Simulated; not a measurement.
# S2HoK, r2SCAN with spin-orbit coupling: a self-consistent calculation at fixed positions

Program: an electronic-structure code (development build), plane waves with its own PAW datasets. The cell is a known structure type with other elements put in, then strained and with its atoms displaced. It was generated, and needn't be a real material.

## Input

Lengths are in Å, energies in eV and positions fractional. Keys for the starting density, mixing and convergence are left out.

```yaml
crystal:
  lattice:
    - [1.92708, 3.338084, 0.100702]
    - [-2.109928, 3.443652, 0.058144]
    - [-1.96884, 1.35576, 7.443208]
  atoms:
    - { symbol: S, position: [0.206809, 0.537112, 0.698942] }
    - { symbol: S, position: [0.775733, 0.462243, 0.297396] }
    - { symbol: Ho, position: [0.512272, 0.974347, 0.505621], spin: 4, spin_axis: [0.30692, -0.77259, 0.5558] }
    - { symbol: K, position: [0.001172, 0.012657, 0.004225] }
kpoints:
  mp_grid: { grid: [5, 5, 3], shift: [0.5, 0.5, 0.5] }
magnetization:
  noncollinear: true
  spin_orbit: true
scf:
  occupations: { method: fermi_dirac }
hamiltonian:
  pseudopotentials: { kind: paw_fr }
  xc: r2scan
basis:
  ecutwfc: 500
```

## Result

- Free energy: -14672.3869 eV per cell, -3668.0967 eV per atom (its zero depends on the PAW datasets)
- Energy extrapolated to zero smearing: -14672.3868 eV per cell
- Valence electrons: 42
- k-points at the start of the run: 75
- Spin: spinor wavefunctions
- Total spin moment of the cell: about (1.2, -3.0, 2.2) μB

Electrons near each atom are the smooth valence density's integral over a sphere (radii in Å: S 1.32, Ho 1.40, K 1.40). The spheres may overlap, only waves up to 11 Å⁻¹ are summed, and the values aren't ionic charges. The spin moments are the program's own, under a smooth weight round each atom that overlaps its neighbours', so an atom can show some of a neighbour's spin and they needn't add up to the total.

| Atom | Electrons | Spin moment (x, y, z), μB |
|---|---|---|
| S 1 | 5.46 | 0.00, -0.01, 0.01 |
| S 2 | 5.41 | 0.00, -0.01, 0.01 |
| Ho 3 | 18.75 | 1.16, -2.92, 2.10 |
| K 4 | 7.86 | 0.00, 0.00, 0.00 |

Long-wave Fourier components of the smooth valence density, as the integral over the cell of the density times exp(-iG·r), in electrons:

| h k l | d, Å | Re | Im |
|---|---|---|---|
| 0 0 1 | 7.431 | -14.4 | 0.40 |
| 0 0 2 | 3.715 | 15.1 | -1.53 |
| 0 1 1 | 3.507 | -8.40 | -2.46 |
| 0 1 0 | 3.377 | 13.4 | 1.87 |
| 1 0 0 | 3.368 | -7.35 | 1.15 |
| 1 1 0 | 3.323 | -8.60 | -1.67 |
| 1 1 1 | 3.282 | 13.6 | -0.34 |
| 1 0 -1 | 3.200 | 13.3 | -0.75 |
| 0 1 2 | 3.000 | 23.4 | 0.67 |
| 1 0 1 | 2.950 | 22.7 | -1.34 |
| 1 1 -1 | 2.834 | 22.1 | 1.44 |
| 0 1 -1 | 2.771 | -5.32 | -2.76 |
| 1 1 2 | 2.760 | -5.43 | -0.61 |
| 1 0 -2 | 2.641 | -6.13 | 0.35 |

A later search on this cell and these settings reached a state 1.6 meV per atom lower, so the state above isn't the ground state. An open f shell has many self-consistent states, and a run often ends in a higher one.
